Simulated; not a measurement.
# FeSc3C4, PBE: a self-consistent calculation at fixed positions

Program: an electronic-structure code (development build), plane waves with its own PAW datasets. The cell is disordered. It was generated, and needn't be a real material.

## Input

Lengths are in Å, energies in eV and positions fractional. Keys for the starting density, mixing and convergence are left out.

```yaml
crystal:
  lattice:
    - [3.984967, 0.796729, 0.73642]
    - [-0.175853, 5.131499, -1.14288]
    - [-0.205426, 0.472025, 4.63822]
  atoms:
    - { symbol: Fe, position: [0.47173, 0.182528, 0.529297] }
    - { symbol: Sc, position: [0.053882, 0.259376, 0.012882] }
    - { symbol: Sc, position: [0.873385, 0.662598, 0.468236] }
    - { symbol: Sc, position: [0.607334, 0.892705, 0.026588] }
    - { symbol: C, position: [0.324737, 0.759407, 0.665321] }
    - { symbol: C, position: [0.937024, 0.254123, 0.559676] }
    - { symbol: C, position: [0.529754, 0.481171, 0.100555] }
    - { symbol: C, position: [0.136655, 0.988891, 0.345537] }
kpoints:
  mp_grid: { grid: [5, 4, 4], shift: [0.0, 0.0, 0.0] }
magnetization:
  spin_polarized: false
scf:
  occupations: { method: fermi_dirac }
  lower_state_search: "off"
hamiltonian:
  pseudopotentials: { kind: paw }
  xc: pbe
basis:
  ecutwfc: 420
```

## Result

- Free energy: -11885.6104 eV per cell, -1485.7013 eV per atom (its zero depends on the PAW datasets)
- Energy extrapolated to zero smearing: -11885.5093 eV per cell
- Valence electrons: 65
- k-points at the start of the run: 42
- Spin: not polarised

Electrons near each atom are the smooth valence density's integral over a sphere (radii in Å: Fe 1.40, Sc 1.40, C 1.06). The spheres may overlap, only waves up to 11 Å⁻¹ are summed, and the values aren't ionic charges.

| Atom | Electrons |
|---|---|
| Fe 1 | 15.94 |
| Sc 2 | 9.96 |
| Sc 3 | 9.98 |
| Sc 4 | 9.92 |
| C 5 | 3.45 |
| C 6 | 3.85 |
| C 7 | 3.44 |
| C 8 | 3.84 |

Long-wave Fourier components of the smooth valence density, as its integral over the cell times exp(-iG·r), in electrons:

| h k l | d, Å | Re | Im |
|---|---|---|---|
| 0 1 0 | 5.175 | 7.61 | -8.78 |
| 0 0 1 | 4.568 | -8.84 | -1.82 |
| 1 0 0 | 4.042 | -5.86 | 2.26 |
| 0 1 -1 | 3.683 | -2.03 | 2.85 |
| 1 1 0 | 3.422 | -15.7 | -0.81 |
| 1 0 1 | 3.320 | 5.58 | -1.91 |
| 0 1 1 | 3.214 | 2.00 | 3.38 |
| 1 -1 0 | 2.992 | -0.55 | -4.52 |
| 1 1 1 | 2.812 | 1.41 | -12.2 |
| 1 0 -1 | 2.800 | 1.69 | 3.18 |
| 1 -1 1 | 2.777 | 3.20 | 20.6 |
| 1 1 -1 | 2.671 | 4.37 | -12.8 |
| 0 2 0 | 2.587 | -13.8 | -5.56 |
| 0 2 -1 | 2.396 | 5.93 | 22.3 |

This state isn't known to be the ground state.
